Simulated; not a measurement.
# Sc2Fe4, PBE: a self-consistent calculation at fixed positions

Program: an electronic-structure code (development build), plane waves with its own PAW datasets. The cell is disordered. It was generated, and needn't be a real material.

## Input

Lengths are in Å, energies in eV and positions fractional. Keys for the starting density, mixing and convergence are left out.

```yaml
crystal:
  lattice:
    - [4.343409, -0.899152, 0.100546]
    - [-0.718146, 4.561247, 0.333042]
    - [-0.20359, 0.457985, 4.748861]
  atoms:
    - { symbol: Sc, position: [0.513812, 0.955178, 0.601154] }
    - { symbol: Sc, position: [0.86075, 0.583813, 0.605222] }
    - { symbol: Fe, position: [0.0139, 0.511461, 0.122288] }
    - { symbol: Fe, position: [0.11134, 0.179783, 0.699419] }
    - { symbol: Fe, position: [0.455725, 0.144978, 0.075119] }
    - { symbol: Fe, position: [0.893553, 0.972769, 0.154149] }
kpoints:
  mp_grid: { grid: [4, 4, 4], shift: [0.0, 0.0, 0.0] }
magnetization:
  spin_polarized: false
scf:
  occupations: { method: fermi_dirac }
  lower_state_search: "off"
hamiltonian:
  pseudopotentials: { kind: paw }
  xc: pbe
basis:
  ecutwfc: 420
```

## Result

- Free energy: -22189.7387 eV per cell, -3698.2898 eV per atom (its zero depends on the PAW datasets)
- Energy extrapolated to zero smearing: -22189.5349 eV per cell
- Valence electrons: 86
- k-points at the start of the run: 36
- Spin: not polarised

Electrons near each atom are the smooth valence density's integral over a sphere (radii in Å: Sc 1.40, Fe 1.40). The spheres may overlap, only waves up to 11 Å⁻¹ are summed, and the values aren't ionic charges.

| Atom | Electrons |
|---|---|
| Sc 1 | 9.95 |
| Sc 2 | 10.02 |
| Fe 3 | 15.70 |
| Fe 4 | 15.96 |
| Fe 5 | 15.86 |
| Fe 6 | 16.03 |

Long-wave Fourier components of the smooth valence density, as the integral over the cell of the density times exp(-iG·r), in electrons:

| h k l | d, Å | Re | Im |
|---|---|---|---|
| 0 0 1 | 4.702 | 12.2 | -3.86 |
| 0 1 0 | 4.274 | 14.6 | -13.2 |
| 1 0 0 | 4.155 | 18.3 | 1.73 |
| 1 -1 0 | 3.691 | -2.92 | -4.92 |
| 0 1 1 | 3.470 | 7.68 | -7.32 |
| 1 0 1 | 3.151 | 10.2 | -4.85 |
| 1 -1 -1 | 3.099 | -1.75 | -12.1 |
| 1 0 -1 | 3.078 | -4.94 | 1.73 |
| 0 1 -1 | 2.925 | -2.68 | -7.33 |
| 1 -1 1 | 2.741 | -6.09 | 2.53 |
| 1 1 0 | 2.565 | -24.8 | 2.47 |
| 1 1 1 | 2.371 | 18.5 | 12.0 |
| 0 0 2 | 2.351 | -2.65 | -41.7 |
| 1 -2 0 | 2.245 | 17.4 | 12.1 |

This state isn't known to be the ground state. Spin polarisation was switched off, and a magnetic state may lie much lower.
